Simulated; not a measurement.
# Cd24Lu8, a composed functional: a self-consistent calculation at fixed positions

Program: an electronic-structure code (development build), plane waves with its own PAW datasets. The cell is a slab in vacuum. It was generated, and needn't be a real material.

## Input

Lengths are in Å, energies in eV and positions fractional. Keys for the starting density, mixing and convergence are left out.

```yaml
crystal:
  lattice:
    - [4.841257, 0.0, 0.0]
    - [-0.108316, -6.291936, 0.0]
    - [0.0, 0.0, 31.361041]
  atoms:
    - { symbol: Cd, position: [0.739511, 0.996067, 0.055118] }
    - { symbol: Cd, position: [0.698054, 0.604217, 0.237857] }
    - { symbol: Cd, position: [0.652501, 0.224611, 0.418774] }
    - { symbol: Cd, position: [0.590397, 0.836548, 0.600232] }
    - { symbol: Cd, position: [0.222957, 0.605576, 0.126094] }
    - { symbol: Cd, position: [0.184345, 0.221151, 0.307108] }
    - { symbol: Cd, position: [0.137959, 0.830571, 0.487427] }
    - { symbol: Cd, position: [0.097614, 0.446729, 0.666995] }
    - { symbol: Cd, position: [0.250561, 0.261639, 0.020628] }
    - { symbol: Cd, position: [0.200894, 0.876339, 0.202032] }
    - { symbol: Cd, position: [0.164989, 0.484826, 0.384449] }
    - { symbol: Cd, position: [0.107959, 0.089085, 0.565161] }
    - { symbol: Cd, position: [0.705831, 0.350303, 0.160837] }
    - { symbol: Cd, position: [0.66571, 0.960495, 0.339848] }
    - { symbol: Cd, position: [0.613898, 0.56704, 0.522605] }
    - { symbol: Cd, position: [0.583257, 0.175263, 0.701977] }
    - { symbol: Lu, position: [0.736074, 0.505465, 0.06566] }
    - { symbol: Lu, position: [0.689141, 0.092498, 0.247422] }
    - { symbol: Lu, position: [0.638134, 0.700354, 0.429558] }
    - { symbol: Lu, position: [0.606698, 0.318399, 0.612318] }
    - { symbol: Lu, position: [0.217448, 0.119626, 0.116422] }
    - { symbol: Lu, position: [0.183128, 0.730566, 0.295138] }
    - { symbol: Lu, position: [0.118723, 0.345015, 0.476949] }
    - { symbol: Lu, position: [0.078043, 0.945774, 0.657362] }
    - { symbol: Cd, position: [0.71735, 0.859843, 0.150828] }
    - { symbol: Cd, position: [0.666076, 0.457052, 0.331769] }
    - { symbol: Cd, position: [0.617056, 0.080258, 0.513425] }
    - { symbol: Cd, position: [0.576033, 0.69546, 0.693916] }
    - { symbol: Cd, position: [0.245878, 0.750859, 0.032481] }
    - { symbol: Cd, position: [0.191129, 0.361427, 0.212067] }
    - { symbol: Cd, position: [0.148935, 0.975707, 0.393232] }
    - { symbol: Cd, position: [0.113828, 0.591028, 0.575604] }
kpoints:
  mp_grid: { grid: [4, 3, 1], shift: [0.0, 0.0, 0.0] }
magnetization:
  spin_polarized: false
scf:
  occupations: { method: fermi_dirac }
  lower_state_search: "off"
hamiltonian:
  pseudopotentials: { kind: paw }
  xc: { exchange: { b88: 0.23, rpbe: 0.77 }, correlation: pbe }
basis:
  ecutwfc: 420
```

## Result

- Free energy: -316365.0781 eV per cell, -9886.4087 eV per atom (its zero depends on the PAW datasets)
- Energy extrapolated to zero smearing: -316364.8207 eV per cell
- Valence electrons: 680
- k-points at the start of the run: 7
- Spin: not polarised

Electrons near each atom are the smooth valence density's integral over a sphere (radii in Å: Cd 1.40, Lu 1.40). The spheres may overlap, only waves up to 11 Å⁻¹ are summed, and the values aren't ionic charges.

| Atom | Electrons |
|---|---|
| Cd 1 | 18.81 |
| Cd 2 | 18.87 |
| Cd 3 | 18.86 |
| Cd 4 | 18.88 |
| Cd 5 | 18.87 |
| Cd 6 | 18.87 |
| Cd 7 | 18.86 |
| Cd 8 | 18.83 |
| Cd 9 | 18.70 |
| Cd 10 | 18.90 |
| Cd 11 | 18.88 |
| Cd 12 | 18.88 |
| Cd 13 | 18.88 |
| Cd 14 | 18.87 |
| Cd 15 | 18.87 |
| Cd 16 | 18.74 |
| Lu 17 | 22.80 |
| Lu 18 | 22.84 |
| Lu 19 | 22.84 |
| Lu 20 | 22.84 |
| Lu 21 | 22.82 |
| Lu 22 | 22.83 |
| Lu 23 | 22.85 |
| Lu 24 | 22.83 |
| Cd 25 | 18.84 |
| Cd 26 | 18.83 |
| Cd 27 | 18.83 |
| Cd 28 | 18.74 |
| Cd 29 | 18.76 |
| Cd 30 | 18.84 |
| Cd 31 | 18.81 |
| Cd 32 | 18.83 |

Long-wave Fourier components of the smooth valence density, as its integral over the cell times exp(-iG·r), in electrons:

| h k l | d, Å | Re | Im |
|---|---|---|---|
| 0 0 1 | 31.361 | -148 | -173 |
| 0 0 2 | 15.681 | 22.5 | -148 |
| 0 0 3 | 10.454 | 45.8 | -24.8 |
| 0 0 4 | 7.840 | -24.5 | -4.75 |
| 0 1 0 | 6.292 | 1.34 | -3.70 |
| 0 0 5 | 6.272 | -18.6 | -57.1 |
| 0 1 1 | 6.169 | 1.77 | 1.59 |
| 0 1 -1 | 6.169 | -0.37 | -3.18 |
| 0 1 2 | 5.839 | -5.36 | -4.04 |
| 0 1 -2 | 5.839 | -8.01 | 4.87 |
| 0 1 3 | 5.391 | 2.47 | 3.77 |
| 0 1 -3 | 5.391 | 3.76 | -8.74 |
| 0 0 6 | 5.227 | 28.1 | -42.5 |
| 0 1 4 | 4.907 | 4.19 | -2.23 |

This state isn't known to be the ground state.
